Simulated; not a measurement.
# Tl3Y, PBE: a self-consistent calculation at fixed positions

Program: an electronic-structure code (development build), plane waves with its own PAW datasets. The cell is strained, with displaced atoms. It was generated, and needn't be a real material.

## Input

Lengths are in Å, energies in eV and positions fractional. Keys for the starting density, mixing and convergence are left out.

```yaml
crystal:
  lattice:
    - [4.753985, -0.093104, -0.027827]
    - [-0.093104, 4.778618, -0.073543]
    - [-0.027827, -0.073543, 4.832584]
  atoms:
    - { symbol: Tl, position: [0.048428, 0.484901, 0.50365] }
    - { symbol: Tl, position: [0.467252, 0.957223, 0.467514] }
    - { symbol: Tl, position: [0.471282, 0.488023, 0.014725] }
    - { symbol: "Y", position: [0.987785, 0.948236, 0.030628] }
kpoints:
  mp_grid: { grid: [4, 4, 4], shift: [0.0, 0.0, 0.5] }
magnetization:
  spin_polarized: false
scf:
  occupations: { method: fermi_dirac }
  lower_state_search: "off"
hamiltonian:
  pseudopotentials: { kind: paw }
  xc: pbe
basis:
  ecutwfc: 420
```

## Result

- Free energy: -38181.6325 eV per cell, -9545.4081 eV per atom (its zero depends on the PAW datasets)
- Energy extrapolated to zero smearing: -38181.6021 eV per cell
- Valence electrons: 50
- k-points at the start of the run: 32
- Spin: not polarised

Electrons near each atom are the smooth valence density's integral over a sphere (radii in Å: Tl 1.40, Y 1.40). The spheres may overlap, only waves up to 11 Å⁻¹ are summed, and the values aren't ionic charges.

| Atom | Electrons |
|---|---|
| Tl 1 | 11.35 |
| Tl 2 | 11.36 |
| Tl 3 | 11.34 |
| Y 4 | 8.81 |

Long-wave Fourier components of the smooth valence density, as its integral over the cell times exp(-iG·r), in electrons:

| h k l | d, Å | Re | Im |
|---|---|---|---|
| 0 0 1 | 4.831 | -2.09 | -4.21 |
| 0 1 0 | 4.774 | -2.80 | 3.42 |
| 1 0 0 | 4.751 | -2.22 | -6.11 |
| 0 1 -1 | 3.449 | -2.68 | 2.11 |
| 1 -1 0 | 3.436 | -1.55 | 2.88 |
| 1 0 -1 | 3.409 | -1.57 | 1.65 |
| 1 0 1 | 3.366 | -2.20 | 4.17 |
| 0 1 1 | 3.344 | -1.17 | -2.06 |
| 1 1 0 | 3.303 | -1.64 | 2.25 |
| 1 -1 1 | 2.817 | 22.9 | -3.72 |
| 1 -1 -1 | 2.783 | 22.9 | -3.01 |
| 1 1 -1 | 2.766 | 22.0 | 5.28 |
| 1 1 1 | 2.689 | 20.9 | 4.31 |
| 0 0 2 | 2.415 | 18.8 | -0.62 |

This state isn't known to be the ground state.
